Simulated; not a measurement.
# LiTlIr, a composed functional: a self-consistent calculation at fixed positions

Program: an electronic-structure code (development build), plane waves with its own PAW datasets. The system is an isolated atom, molecule or cluster in a periodic box.

## Input

Lengths are in Å, energies in eV and positions fractional. Keys for the starting density, mixing and convergence are left out.

```yaml
crystal:
  lattice:
    - [12.48529, 0.0, 0.0]
    - [0.0, 13.772102, 0.0]
    - [0.0, 0.0, 12.455883]
  atoms:
    - { symbol: Li, position: [0.448203268, 0.383117664, 0.470300692] }
    - { symbol: Tl, position: [0.57739584, 0.547497051, 0.576398132] }
    - { symbol: Ir, position: [0.42260416, 0.616882336, 0.423601868], spin: 1 }
kpoints:
  mp_grid: { grid: [1, 1, 1], shift: [0.0, 0.0, 0.0] }
magnetization:
  spin_polarized: true
scf:
  occupations: { method: fermi_dirac }
hamiltonian:
  pseudopotentials: { kind: paw }
  xc: { exchange: r2scan, correlation: pbe }
basis:
  ecutwfc: 500
```

## Result

- Free energy: -23601.3530 eV per cell, -7867.1177 eV per atom (its zero depends on the PAW datasets)
- Energy extrapolated to zero smearing: -23601.3525 eV per cell
- Valence electrons: 33
- k-points at the start of the run: 1
- Spin: collinear
- Total spin moment of the cell: about 1.0 μB

Electrons near each atom are the smooth valence density's integral over a sphere (radii in Å: Li 1.40, Tl 1.40, Ir 1.40). The spheres may overlap, only waves up to 11 Å⁻¹ are summed, and the values aren't ionic charges. The spin moments are the program's own, from other spheres that don't overlap.

| Atom | Electrons | Spin moment, μB |
|---|---|---|
| Li 1 | 2.21 | -0.15 |
| Tl 2 | 11.20 | -0.10 |
| Ir 3 | 15.49 | 1.68 |

Long-wave Fourier components of the smooth valence density, as its integral over the cell times exp(-iG·r), in electrons:

| h k l | d, Å | Re | Im |
|---|---|---|---|
| 0 1 0 | 13.772 | -26.5 | 13.3 |
| 1 0 0 | 12.485 | -28.2 | -2.73 |
| 0 0 1 | 12.456 | -28.4 | -2.37 |
| 1 1 0 | 9.250 | 25.6 | -10.3 |
| 1 -1 0 | 9.250 | 19.7 | 12.0 |
| 0 1 1 | 9.238 | 25.9 | -10.6 |
| 0 1 -1 | 9.238 | 19.7 | -11.8 |
| 1 0 1 | 8.818 | 18.1 | 4.57 |
| 1 0 -1 | 8.818 | 30.5 | 0.36 |
| 1 1 1 | 7.426 | -19.6 | 5.15 |
| 1 1 -1 | 7.426 | -24.4 | 12.0 |
| 1 -1 1 | 7.426 | -9.32 | -7.98 |
| 1 -1 -1 | 7.426 | -24.7 | -12.6 |
| 0 2 0 | 6.886 | 11.5 | -19.2 |

This state isn't known to be the ground state.
